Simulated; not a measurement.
# BrIn, PBE: a self-consistent calculation at fixed positions

Program: an electronic-structure code (development build), plane waves with its own PAW datasets. The cell is a known structure type with other elements put in, at an estimated volume. It was generated, and needn't be a real material.

## Input

Lengths are in Å, energies in eV and positions fractional. Keys for the starting density, mixing and convergence are left out.

```yaml
crystal:
  lattice:
    - [4.134089, 0.0, 0.0]
    - [0.0, 4.134089, 0.0]
    - [0.0, 0.0, 4.134089]
  atoms:
    - { symbol: Br, position: [0.0, 0.0, 0.0] }
    - { symbol: In, position: [0.5, 0.5, 0.5] }
kpoints:
  mp_grid: { grid: [4, 4, 4], shift: [0.0, 0.0, 0.0] }
magnetization:
  spin_polarized: false
scf:
  occupations: { method: fermi_dirac }
  lower_state_search: "off"
hamiltonian:
  pseudopotentials: { kind: paw }
  xc: pbe
basis:
  ecutwfc: 420
```

## Result

- Free energy: -8382.2578 eV per cell, -4191.1289 eV per atom (its zero depends on the PAW datasets)
- Energy extrapolated to zero smearing: -8382.2577 eV per cell
- Valence electrons: 20
- k-points at the start of the run: 10
- Spin: not polarised

Electrons near each atom are the smooth valence density's integral over a sphere (radii in Å: Br 1.40, In 1.40). The spheres may overlap, only waves up to 11 Å⁻¹ are summed, and the values aren't ionic charges.

| Atom | Electrons |
|---|---|
| Br 1 | 6.00 |
| In 2 | 11.18 |

Long-wave Fourier components of the smooth valence density, as the integral over the cell of the density times exp(-iG·r), in electrons:

| h k l | d, Å | Re | Im |
|---|---|---|---|
| 0 0 1 | 4.134 | -4.87 | 0.00 |
| 0 1 0 | 4.134 | -4.87 | 0.00 |
| 1 0 0 | 4.134 | -4.87 | 0.00 |
| 0 1 1 | 2.923 | 10.1 | 0.00 |
| 0 1 -1 | 2.923 | 10.1 | 0.00 |
| 1 0 1 | 2.923 | 10.1 | 0.00 |
| 1 0 -1 | 2.923 | 10.1 | 0.00 |
| 1 1 0 | 2.923 | 10.1 | 0.00 |
| 1 -1 0 | 2.923 | 10.1 | 0.00 |
| 1 1 1 | 2.387 | -4.48 | 0.00 |
| 1 1 -1 | 2.387 | -4.48 | 0.00 |
| 1 -1 1 | 2.387 | -4.48 | 0.00 |
| 1 -1 -1 | 2.387 | -4.48 | 0.00 |
| 0 0 2 | 2.067 | 5.89 | 0.00 |

This state isn't known to be the ground state.
